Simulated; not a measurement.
# O4K2F2S2, PBEsol: a self-consistent calculation at fixed positions

Program: an electronic-structure code (development build), plane waves with its own PAW datasets. The cell is a slab in vacuum. It was generated, and needn't be a real material.

## Input

Lengths are in Å, energies in eV and positions fractional. Keys for the starting density, mixing and convergence are left out.

```yaml
crystal:
  lattice:
    - [4.661752, 0.0, 0.0]
    - [0.058924, 5.717179, 0.0]
    - [0.0, 0.0, 18.020676]
  atoms:
    - { symbol: O, position: [0.248943, 0.976927, 0.070378] }
    - { symbol: O, position: [0.292232, 0.485572, 0.297943] }
    - { symbol: O, position: [0.299657, 0.060397, 0.295792] }
    - { symbol: O, position: [0.241185, 0.540699, 0.067261] }
    - { symbol: K, position: [0.786671, 0.766957, 0.289127] }
    - { symbol: K, position: [0.748436, 0.258922, 0.078453] }
    - { symbol: F, position: [0.609617, 0.759296, 0.142833] }
    - { symbol: F, position: [0.928955, 0.252347, 0.227736] }
    - { symbol: S, position: [0.283748, 0.757215, 0.121807] }
    - { symbol: S, position: [0.268904, 0.262888, 0.248361] }
kpoints:
  mp_grid: { grid: [4, 3, 1], shift: [0.0, 0.0, 0.0] }
magnetization:
  spin_polarized: false
scf:
  occupations: { method: fermi_dirac, width: 0.0149 }
  lower_state_search: "off"
hamiltonian:
  pseudopotentials: { kind: paw }
  xc: pbesol
basis:
  ecutwfc: 420
```

## Result

- Free energy: -8647.1576 eV per cell, -864.7158 eV per atom (its zero depends on the PAW datasets)
- Energy extrapolated to zero smearing: -8647.1576 eV per cell
- Valence electrons: 68
- k-points at the start of the run: 7
- Spin: not polarised

Electrons near each atom are the smooth valence density's integral over a sphere (radii in Å: O 0.95, K 1.40, F 0.96, S 1.32). The spheres may overlap, only waves up to 11 Å⁻¹ are summed, and the values aren't ionic charges.

| Atom | Electrons |
|---|---|
| O 1 | 5.75 |
| O 2 | 5.77 |
| O 3 | 5.93 |
| O 4 | 5.71 |
| K 5 | 7.80 |
| K 6 | 7.81 |
| F 7 | 6.83 |
| F 8 | 6.79 |
| S 9 | 7.62 |
| S 10 | 8.06 |

Long-wave Fourier components of the smooth valence density, as its integral over the cell times exp(-iG·r), in electrons:

| h k l | d, Å | Re | Im |
|---|---|---|---|
| 0 0 1 | 18.021 | 22.6 | -51.3 |
| 0 0 2 | 9.010 | -18.0 | -19.3 |
| 0 0 3 | 6.007 | 5.71 | -1.31 |
| 0 1 0 | 5.717 | 0.18 | -0.43 |
| 0 1 1 | 5.449 | -0.69 | 0.69 |
| 0 1 -1 | 5.449 | 0.85 | 1.28 |
| 0 1 2 | 4.827 | 2.04 | 2.18 |
| 0 1 -2 | 4.827 | -2.73 | 3.01 |
| 1 0 0 | 4.662 | -1.76 | -9.31 |
| 1 0 1 | 4.513 | -7.74 | -1.90 |
| 1 0 -1 | 4.513 | 3.78 | -3.05 |
| 0 0 4 | 4.505 | 3.18 | -26.1 |
| 0 1 3 | 4.141 | 6.09 | -2.76 |
| 0 1 -3 | 4.141 | -7.35 | -2.67 |

This state isn't known to be the ground state.
